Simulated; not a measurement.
# Co2Sb2, PBE: a self-consistent calculation at fixed positions

Program: an electronic-structure code (development build), plane waves with its own PAW datasets. The cell is disordered. It was generated, and needn't be a real material.

## Input

Lengths are in Å, energies in eV and positions fractional. Keys for the starting density, mixing and convergence are left out.

```yaml
crystal:
  lattice:
    - [4.119991, 0.075096, -0.174365]
    - [0.458398, 4.457406, -0.00021]
    - [-0.292004, 0.223957, 3.997648]
  atoms:
    - { symbol: Co, position: [0.866626, 0.232255, 0.381993] }
    - { symbol: Co, position: [0.615475, 0.75176, 0.545727] }
    - { symbol: Sb, position: [0.076558, 0.721774, 0.116708] }
    - { symbol: Sb, position: [0.405543, 0.26224, 0.811011] }
kpoints:
  mp_grid: { grid: [5, 4, 5], shift: [0.0, 0.5, 0.0] }
magnetization:
  spin_polarized: false
scf:
  occupations: { method: fermi_dirac }
  lower_state_search: "off"
hamiltonian:
  pseudopotentials: { kind: paw }
  xc: pbe
basis:
  ecutwfc: 420
```

## Result

- Free energy: -23219.5665 eV per cell, -5804.8916 eV per atom (its zero depends on the PAW datasets)
- Energy extrapolated to zero smearing: -23219.4730 eV per cell
- Valence electrons: 64
- k-points at the start of the run: 50
- Spin: not polarised

Electrons near each atom are the smooth valence density's integral over a sphere (radii in Å: Co 1.39, Sb 1.40). The spheres may overlap, only waves up to 11 Å⁻¹ are summed, and the values aren't ionic charges.

| Atom | Electrons |
|---|---|
| Co 1 | 16.62 |
| Co 2 | 16.62 |
| Sb 3 | 13.19 |
| Sb 4 | 13.19 |

Long-wave Fourier components of the smooth valence density, as the integral over the cell of the density times exp(-iG·r), in electrons:

| h k l | d, Å | Re | Im |
|---|---|---|---|
| 0 1 0 | 4.440 | -1.12 | -0.06 |
| 1 0 0 | 4.065 | -0.51 | 9.01 |
| 0 0 1 | 3.981 | -12.1 | -2.79 |
| 1 1 0 | 3.207 | 0.03 | -0.24 |
| 0 1 1 | 3.061 | -0.54 | -0.15 |
| 1 0 -1 | 3.033 | 0.10 | 0.59 |
| 0 1 -1 | 2.876 | -4.26 | 0.76 |
| 1 -1 0 | 2.825 | -0.03 | 5.10 |
| 1 0 1 | 2.687 | 10.8 | -37.2 |
| 1 1 -1 | 2.561 | 4.20 | 34.6 |
| 1 -1 -1 | 2.451 | -7.87 | -35.0 |
| 1 1 1 | 2.439 | -2.50 | 7.21 |
| 0 2 0 | 2.220 | -33.2 | -3.35 |
| 1 -1 1 | 2.180 | 1.39 | -5.85 |

This state isn't known to be the ground state. Spin polarisation was switched off, and a magnetic state may lie much lower.
